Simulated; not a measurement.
# Ag2Br2N2H6Rh2SnCu, a composed functional: a self-consistent calculation at fixed positions

Program: an electronic-structure code (development build), plane waves with its own PAW datasets. The cell is a stack of two films. It was generated, and needn't be a real material.

## Input

Lengths are in Å, energies in eV and positions fractional. Keys for the starting density, mixing and convergence are left out.

```yaml
crystal:
  lattice:
    - [9.359758, 0.038901, 0.094802]
    - [-0.678186, 4.153094, -0.023014]
    - [0.060877, -0.022767, 5.907568]
  atoms:
    - { symbol: Ag, position: [0.496929, 0.035626, 0.309518] }
    - { symbol: Ag, position: [0.241978, 0.669371, 0.605425] }
    - { symbol: Br, position: [0.338712, 0.426511, 0.134194] }
    - { symbol: Br, position: [0.817606, 0.338131, 0.081854] }
    - { symbol: "N", position: [0.663857, 0.796593, 0.501817] }
    - { symbol: "N", position: [0.091368, 0.925488, 0.404394] }
    - { symbol: H, position: [0.70865, 0.005499, 0.601398] }
    - { symbol: H, position: [0.009611, 0.72818, 0.338408] }
    - { symbol: H, position: [0.591878, 0.671414, 0.640897] }
    - { symbol: H, position: [0.012941, 0.007678, 0.51138] }
    - { symbol: H, position: [0.143365, 0.033825, 0.311728] }
    - { symbol: H, position: [0.721643, 0.691966, 0.393558] }
    - { symbol: Rh, position: [0.24549, 0.029426, 0.949573], spin: 1.0 }
    - { symbol: Rh, position: [0.918188, 0.866619, 0.817057], spin: 1.0 }
    - { symbol: Sn, position: [0.759216, 0.305546, 0.752615] }
    - { symbol: Cu, position: [0.076276, 0.461576, 0.876616], spin: 1.0 }
kpoints:
  mp_grid: { grid: [2, 4, 3], shift: [0.0, 0.0, 0.0] }
magnetization:
  spin_polarized: true
scf:
  occupations: { method: fermi_dirac }
hamiltonian:
  pseudopotentials: { kind: paw }
  xc: { exchange: { pbe: 0.32, slater: 0.68 }, correlation: pbe }
basis:
  ecutwfc: 420
```

## Result

- Free energy: -46156.1583 eV per cell, -2884.7599 eV per atom (its zero depends on the PAW datasets)
- Energy extrapolated to zero smearing: -46156.0699 eV per cell
- Valence electrons: 135
- k-points at the start of the run: 14
- Spin: collinear, with every site's spin moment under 0.01 μB

Electrons near each atom are the smooth valence density's integral over a sphere (radii in Å: Ag 1.40, Br 1.40, N 1.02, H 0.66, Rh 1.40, Sn 1.40, Cu 1.40). The spheres may overlap, only waves up to 11 Å⁻¹ are summed, and the values aren't ionic charges.

| Atom | Electrons |
|---|---|
| Ag 1 | 17.93 |
| Ag 2 | 18.11 |
| Br 3 | 6.53 |
| Br 4 | 6.61 |
| N 5 | 5.32 |
| N 6 | 5.50 |
| H 7 | 1.00 |
| H 8 | 0.79 |
| H 9 | 0.74 |
| H 10 | 0.89 |
| H 11 | 1.42 |
| H 12 | 1.01 |
| Rh 13 | 16.51 |
| Rh 14 | 16.31 |
| Sn 15 | 13.11 |
| Cu 16 | 18.71 |

Long-wave Fourier components of the smooth valence density, as its integral over the cell times exp(-iG·r), in electrons:

| h k l | d, Å | Re | Im |
|---|---|---|---|
| 1 0 0 | 9.242 | 16.5 | -18.8 |
| 0 0 1 | 5.907 | 10.3 | 27.1 |
| 1 0 1 | 5.020 | 19.0 | 30.6 |
| 1 0 -1 | 4.935 | 21.2 | -40.5 |
| 2 0 0 | 4.621 | -12.8 | -4.55 |
| 0 1 0 | 4.156 | 10.2 | 5.69 |
| 1 -1 0 | 4.034 | -28.1 | -5.28 |
| 2 0 1 | 3.674 | 1.78 | -14.1 |
| 2 0 -1 | 3.607 | -1.18 | 29.1 |
| 1 1 0 | 3.586 | -5.05 | 9.20 |
| 0 1 -1 | 3.411 | 3.31 | -0.93 |
| 0 1 1 | 3.386 | -12.2 | -37.0 |
| 2 -1 0 | 3.364 | 9.71 | 10.4 |
| 1 -1 1 | 3.356 | 0.18 | -10.9 |

This state isn't known to be the ground state.
